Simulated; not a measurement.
# Hg6S4Cl4, BLYP: a self-consistent calculation at fixed positions

Program: an electronic-structure code (development build), plane waves with its own PAW datasets. The cell is a known structure type with other elements put in, at an estimated volume, with no exact symmetry. It was generated, and needn't be a real material.

## Input

Lengths are in Å, energies in eV and positions fractional. Keys for the starting density, mixing and convergence are left out.

```yaml
crystal:
  lattice:
    - [-4.29897383, 4.50727949, 4.43573602]
    - [4.40496349, -4.48494876, 4.51939494]
    - [4.36694905, 4.55292398, -4.41340427]
  atoms:
    - { symbol: Hg, position: [0.259642, 0.56446, 0.311809] }
    - { symbol: Hg, position: [0.745485, 0.938394, 0.201583] }
    - { symbol: Hg, position: [0.320264, 0.245725, 0.559142] }
    - { symbol: Hg, position: [0.201765, 0.760675, 0.951719] }
    - { symbol: Hg, position: [0.564043, 0.313472, 0.259167] }
    - { symbol: Hg, position: [0.961865, 0.185166, 0.760495] }
    - { symbol: S, position: [0.530748, 0.529055, 0.535677] }
    - { symbol: S, position: [0.5102, 0.012271, 0.962699] }
    - { symbol: S, position: [0.959861, 0.496611, 0.999367] }
    - { symbol: S, position: [0.984545, 0.954258, 0.49742] }
    - { symbol: Cl, position: [0.027783, 0.028825, 0.031076] }
    - { symbol: Cl, position: [0.507389, 0.012505, 0.490552] }
    - { symbol: Cl, position: [0.471064, 0.495604, 0.997038] }
    - { symbol: Cl, position: [0.001636, 0.492341, 0.511215] }
kpoints:
  mp_grid: { grid: [3, 3, 3], shift: [0.5, 0.0, 0.5] }
magnetization:
  spin_polarized: false
scf:
  occupations: { method: fermi_dirac }
  lower_state_search: "off"
hamiltonian:
  pseudopotentials: { kind: paw }
  xc: blyp
basis:
  ecutwfc: 420
```

## Result

- Free energy: -91014.4164 eV per cell, -6501.0297 eV per atom (its zero depends on the PAW datasets)
- Energy extrapolated to zero smearing: -91014.4164 eV per cell
- Valence electrons: 172
- k-points at the start of the run: 14
- Spin: not polarised

Electrons near each atom are the smooth valence density's integral over a sphere (radii in Å: Hg 1.40, S 1.32, Cl 1.28). The spheres may overlap, only waves up to 11 Å⁻¹ are summed, and the values aren't ionic charges.

| Atom | Electrons |
|---|---|
| Hg 1 | 18.54 |
| Hg 2 | 18.56 |
| Hg 3 | 18.57 |
| Hg 4 | 18.53 |
| Hg 5 | 18.64 |
| Hg 6 | 18.66 |
| S 7 | 5.42 |
| S 8 | 5.28 |
| S 9 | 5.26 |
| S 10 | 5.41 |
| Cl 11 | 6.20 |
| Cl 12 | 6.20 |
| Cl 13 | 6.19 |
| Cl 14 | 6.19 |

Long-wave Fourier components of the smooth valence density, as its integral over the cell times exp(-iG·r), in electrons:

| h k l | d, Å | Re | Im |
|---|---|---|---|
| 1 0 0 | 6.383 | -2.95 | -20.7 |
| 0 1 -1 | 6.353 | -1.31 | 17.6 |
| 0 0 1 | 6.349 | -0.95 | -20.3 |
| 0 1 0 | 6.341 | 1.64 | -19.1 |
| 1 -1 0 | 6.254 | 2.35 | 17.5 |
| 1 0 -1 | 6.191 | 0.41 | -22.4 |
| 1 -1 1 | 4.530 | -18.1 | 4.43 |
| 1 1 -1 | 4.477 | -18.7 | -2.60 |
| 1 -1 -1 | 4.385 | -19.5 | 0.46 |
| 1 0 1 | 3.711 | 22.6 | 32.6 |
| 1 1 0 | 3.695 | 19.7 | 33.1 |
| 0 1 -2 | 3.669 | 14.3 | 32.8 |
| 0 2 -1 | 3.664 | -20.7 | 33.5 |
| 0 1 1 | 3.662 | 20.9 | 33.8 |

This state isn't known to be the ground state.
